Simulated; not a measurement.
# Eu6P6, PBE: a self-consistent calculation at fixed positions

Program: an electronic-structure code (development build), plane waves with its own PAW datasets. The cell is a known structure type with other elements put in, at an estimated volume. It was generated, and needn't be a real material.

## Input

Lengths are in Å, energies in eV and positions fractional. Keys for the starting density, mixing and convergence are left out.

```yaml
crystal:
  lattice:
    - [7.983063, 0.0, 0.0]
    - [-3.991531, 6.913538, 0.0]
    - [0.0, 0.0, 6.015235]
  atoms:
    - { symbol: Eu, position: [0.645, 0.0, 0.5] }
    - { symbol: Eu, position: [0.355, 0.355, 0.5] }
    - { symbol: Eu, position: [0.0, 0.645, 0.5] }
    - { symbol: P, position: [0.0, 0.0, 0.29] }
    - { symbol: P, position: [0.0, 0.0, 0.71] }
    - { symbol: P, position: [0.3333, 0.6667, 0.21] }
    - { symbol: P, position: [0.3334, 0.6667, 0.79] }
    - { symbol: P, position: [0.6667, 0.3333, 0.21] }
    - { symbol: P, position: [0.6667, 0.3334, 0.79] }
    - { symbol: Eu, position: [0.31, 0.0, 0.0] }
    - { symbol: Eu, position: [0.69, 0.69, 0.0] }
    - { symbol: Eu, position: [0.0, 0.31, 0.0] }
kpoints:
  mp_grid: { grid: [3, 3, 3], shift: [0.0, 0.0, 0.5] }
magnetization:
  spin_polarized: false
scf:
  occupations: { method: gaussian, width: 0.2761 }
  lower_state_search: "off"
hamiltonian:
  pseudopotentials: { kind: paw }
  xc: pbe
basis:
  ecutwfc: 420
```

## Result

- Free energy: -57107.8731 eV per cell, -4758.9894 eV per atom (its zero depends on the PAW datasets)
- Energy extrapolated to zero smearing: -57104.8322 eV per cell
- Valence electrons: 132
- k-points at the start of the run: 10
- Spin: not polarised

Electrons near each atom are the smooth valence density's integral over a sphere (radii in Å: Eu 1.40, P 1.39). The spheres may overlap, only waves up to 11 Å⁻¹ are summed, and the values aren't ionic charges.

| Atom | Electrons |
|---|---|
| Eu 1 | 14.67 |
| Eu 2 | 14.67 |
| Eu 3 | 14.67 |
| P 4 | 4.42 |
| P 5 | 4.42 |
| P 6 | 4.41 |
| P 7 | 4.41 |
| P 8 | 4.41 |
| P 9 | 4.41 |
| Eu 10 | 14.70 |
| Eu 11 | 14.70 |
| Eu 12 | 14.70 |

Long-wave Fourier components of the smooth valence density, as its integral over the cell times exp(-iG·r), in electrons:

| h k l | d, Å | Re | Im |
|---|---|---|---|
| 0 1 0 | 6.913 | 0.56 | 0.00 |
| 1 0 0 | 6.913 | 0.56 | 0.00 |
| 1 -1 0 | 6.913 | 0.56 | 0.00 |
| 0 0 1 | 6.015 | 1.99 | 0.00 |
| 0 1 1 | 4.538 | 3.02 | 0.00 |
| 0 1 -1 | 4.538 | 3.02 | 0.00 |
| 1 0 1 | 4.538 | 3.02 | 0.00 |
| 1 0 -1 | 4.538 | 3.02 | 0.00 |
| 1 -1 1 | 4.538 | 3.02 | 0.00 |
| 1 -1 -1 | 4.538 | 3.02 | 0.00 |
| 1 1 0 | 3.991 | -17.5 | 0.03 |
| 1 -2 0 | 3.991 | -17.5 | 0.03 |
| 2 -1 0 | 3.991 | -17.5 | -0.03 |
| 0 2 0 | 3.457 | 0.49 | 0.00 |

This state isn't known to be the ground state.
